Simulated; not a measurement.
# Ga4Cl4Te4, PBE: a self-consistent calculation at fixed positions

Program: an electronic-structure code (development build), plane waves with its own PAW datasets. The cell is strained, with displaced atoms. It was generated, and needn't be a real material.

## Input

Lengths are in Å, energies in eV and positions fractional. Keys for the starting density, mixing and convergence are left out.

```yaml
crystal:
  lattice:
    - [5.873259, -0.025041, 0.087525]
    - [-0.061901, 14.175798, 0.184642]
    - [0.061052, 0.052102, 4.25225]
  atoms:
    - { symbol: Ga, position: [0.009498, 0.327285, 0.971401] }
    - { symbol: Ga, position: [0.980023, 0.688047, 0.919254] }
    - { symbol: Ga, position: [0.537546, 0.185443, 0.529872] }
    - { symbol: Ga, position: [0.473976, 0.816581, 0.505069] }
    - { symbol: Cl, position: [0.260829, 0.428494, 0.958905] }
    - { symbol: Cl, position: [0.754021, 0.56364, 0.993192] }
    - { symbol: Cl, position: [0.741578, 0.061819, 0.510196] }
    - { symbol: Cl, position: [0.219096, 0.934366, 0.547273] }
    - { symbol: Te, position: [0.235514, 0.145618, 0.001973] }
    - { symbol: Te, position: [0.793628, 0.835204, 0.928219] }
    - { symbol: Te, position: [0.758865, 0.332227, 0.47716] }
    - { symbol: Te, position: [0.271929, 0.645586, 0.600605] }
kpoints:
  mp_grid: { grid: [3, 2, 4], shift: [0.5, 0.5, 0.0] }
magnetization:
  spin_polarized: false
scf:
  occupations: { method: fermi_dirac }
  lower_state_search: "off"
hamiltonian:
  pseudopotentials: { kind: paw }
  xc: pbe
basis:
  ecutwfc: 420
```

## Result

- Free energy: -47375.6601 eV per cell, -3947.9717 eV per atom (its zero depends on the PAW datasets)
- Energy extrapolated to zero smearing: -47375.6596 eV per cell
- Valence electrons: 144
- k-points at the start of the run: 12
- Spin: not polarised

Electrons near each atom are the smooth valence density's integral over a sphere (radii in Å: Ga 1.40, Cl 1.28, Te 1.40). The spheres may overlap, only waves up to 11 Å⁻¹ are summed, and the values aren't ionic charges.

| Atom | Electrons |
|---|---|
| Ga 1 | 12.29 |
| Ga 2 | 12.50 |
| Ga 3 | 12.21 |
| Ga 4 | 11.92 |
| Cl 5 | 6.31 |
| Cl 6 | 6.22 |
| Cl 7 | 6.26 |
| Cl 8 | 6.19 |
| Te 9 | 14.01 |
| Te 10 | 14.18 |
| Te 11 | 14.27 |
| Te 12 | 14.23 |

Long-wave Fourier components of the smooth valence density, as its integral over the cell times exp(-iG·r), in electrons:

| h k l | d, Å | Re | Im |
|---|---|---|---|
| 0 1 0 | 14.172 | -0.17 | 0.14 |
| 0 2 0 | 7.086 | -35.9 | -0.69 |
| 1 0 0 | 5.871 | 4.71 | 1.29 |
| 1 -1 0 | 5.442 | -16.4 | -1.15 |
| 1 1 0 | 5.407 | -11.7 | 1.15 |
| 0 3 0 | 4.724 | 1.03 | -1.99 |
| 1 -2 0 | 4.542 | 24.0 | -11.8 |
| 1 2 0 | 4.501 | -25.5 | -0.42 |
| 0 0 1 | 4.250 | -0.02 | 22.9 |
| 0 1 1 | 4.100 | -22.8 | -1.01 |
| 0 1 -1 | 4.043 | 3.21 | 3.92 |
| 1 -3 0 | 3.697 | 34.3 | 2.33 |
| 0 2 1 | 3.686 | 6.53 | -8.09 |
| 1 3 0 | 3.664 | 31.1 | -2.36 |

This state isn't known to be the ground state.
